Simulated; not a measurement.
# SrGeO3, PBE0: a self-consistent calculation at fixed positions

Program: an electronic-structure code (development build), plane waves with its own PAW datasets. The cell matches entry 1551298 of the Crystallography Open Database, at 1.027 times its volume per atom.

## Input

Lengths are in Å, energies in eV and positions fractional. Keys for the starting density, mixing and convergence are left out.

```yaml
crystal:
  lattice:
    - [3.829933, 0.0, 0.0]
    - [0.0, 3.829933, 0.0]
    - [0.0, 0.0, 3.829933]
  atoms:
    - { symbol: Sr, position: [0.0, 0.0, 0.0] }
    - { symbol: Ge, position: [0.5, 0.5, 0.5] }
    - { symbol: O, position: [0.0, 0.5, 0.5] }
    - { symbol: O, position: [0.5, 0.0, 0.5] }
    - { symbol: O, position: [0.5, 0.5, 0.0] }
kpoints:
  mp_grid: { grid: [3, 3, 3], shift: [0, 0, 0] }
magnetization:
  spin_polarized: false
scf:
  occupations: { method: gaussian, width: 0.0577 }
hamiltonian:
  pseudopotentials: { kind: paw }
  xc: pbe0
basis:
  ecutwfc: 420
```

## Result

The hybrid ran on the mesh above. Its free energy and density were then corrected to a 5×5×5 mesh, by adding the change that a PBE run showed between the two meshes.

- Free energy: -9548.0641 eV per cell, -1909.6128 eV per atom (its zero depends on the PAW datasets)
- Valence electrons: 42
- k-points at the start of the run: 4
- Spin: not polarised

Electrons near each atom are the smooth valence density's integral over a sphere (radii in Å: Sr 1.40, Ge 1.40, O 0.95). The spheres may overlap, only waves up to 11 Å⁻¹ are summed, and the values aren't ionic charges.

| Atom | Electrons |
|---|---|
| Sr 1 | 8.09 |
| Ge 2 | 14.15 |
| O 3 | 5.80 |
| O 4 | 5.80 |
| O 5 | 5.80 |

Long-wave Fourier components of the smooth valence density, as its integral over the cell times exp(-iG·r), in electrons:

| h k l | d, Å | Re | Im |
|---|---|---|---|
| 0 0 1 | 3.830 | -9.75 | 0.00 |
| 0 1 0 | 3.830 | -9.75 | 0.00 |
| 1 0 0 | 3.830 | -9.75 | 0.00 |
| 0 1 1 | 2.708 | 8.71 | 0.00 |
| 0 1 -1 | 2.708 | 8.71 | 0.00 |
| 1 0 1 | 2.708 | 8.71 | 0.00 |
| 1 0 -1 | 2.708 | 8.71 | 0.00 |
| 1 1 0 | 2.708 | 8.71 | 0.00 |
| 1 -1 0 | 2.708 | 8.71 | 0.00 |
| 1 1 1 | 2.211 | 5.47 | 0.00 |
| 1 1 -1 | 2.211 | 5.47 | 0.00 |
| 1 -1 1 | 2.211 | 5.47 | 0.00 |
| 1 -1 -1 | 2.211 | 5.47 | 0.00 |
| 0 0 2 | 1.915 | 17.7 | 0.00 |

This state isn't known to be the ground state.
